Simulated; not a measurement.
# S2Te4, r2SCAN: a self-consistent calculation at fixed positions

Program: an electronic-structure code (development build), plane waves with its own PAW datasets. The cell is a known structure type with other elements put in, at an estimated volume. It was generated, and needn't be a real material.

## Input

Lengths are in Å, energies in eV and positions fractional. Keys for the starting density, mixing and convergence are left out.

```yaml
crystal:
  lattice:
    - [5.785469, 0.0, 0.0]
    - [0.0, 5.785469, 0.0]
    - [0.0, 0.0, 5.785469]
  atoms:
    - { symbol: S, position: [0.0, 0.0, 0.0] }
    - { symbol: S, position: [0.5, 0.5, 0.5] }
    - { symbol: Te, position: [0.25, 0.25, 0.25] }
    - { symbol: Te, position: [0.25, 0.75, 0.75] }
    - { symbol: Te, position: [0.75, 0.75, 0.25] }
    - { symbol: Te, position: [0.75, 0.25, 0.75] }
kpoints:
  mp_grid: { grid: [3, 3, 3], shift: [0.5, 0.5, 0.5] }
magnetization:
  spin_polarized: false
scf:
  occupations: { method: fermi_dirac, width: 0.039 }
  lower_state_search: "off"
hamiltonian:
  pseudopotentials: { kind: paw }
  xc: r2scan
basis:
  ecutwfc: 500
```

## Result

- Free energy: -29787.9901 eV per cell, -4964.6650 eV per atom (its zero depends on the PAW datasets)
- Energy extrapolated to zero smearing: -29787.9776 eV per cell
- Valence electrons: 76
- k-points at the start of the run: 4
- Spin: not polarised

Electrons near each atom are the smooth valence density's integral over a sphere (radii in Å: S 1.32, Te 1.40). The spheres may overlap, only waves up to 11 Å⁻¹ are summed, and the values aren't ionic charges.

| Atom | Electrons |
|---|---|
| S 1 | 5.47 |
| S 2 | 5.47 |
| Te 3 | 13.98 |
| Te 4 | 13.98 |
| Te 5 | 13.98 |
| Te 6 | 13.98 |

Long-wave Fourier components of the smooth valence density, as its integral over the cell times exp(-iG·r), in electrons:

| h k l | d, Å | Re | Im |
|---|---|---|---|
| 0 1 1 | 4.091 | 7.35 | 0.00 |
| 0 1 -1 | 4.091 | 7.35 | 0.00 |
| 1 0 1 | 4.091 | 7.35 | 0.00 |
| 1 0 -1 | 4.091 | 7.35 | 0.00 |
| 1 1 0 | 4.091 | 7.35 | 0.00 |
| 1 -1 0 | 4.091 | 7.35 | 0.00 |
| 1 1 1 | 3.340 | 0.00 | 40.7 |
| 1 1 -1 | 3.340 | 0.00 | -40.7 |
| 1 -1 1 | 3.340 | 0.00 | -40.7 |
| 1 -1 -1 | 3.340 | 0.00 | 40.7 |
| 0 0 2 | 2.893 | -31.2 | 0.00 |
| 0 2 0 | 2.893 | -31.2 | 0.00 |
| 2 0 0 | 2.893 | -31.2 | 0.00 |
| 1 1 2 | 2.362 | 3.18 | 0.00 |

This state isn't known to be the ground state.
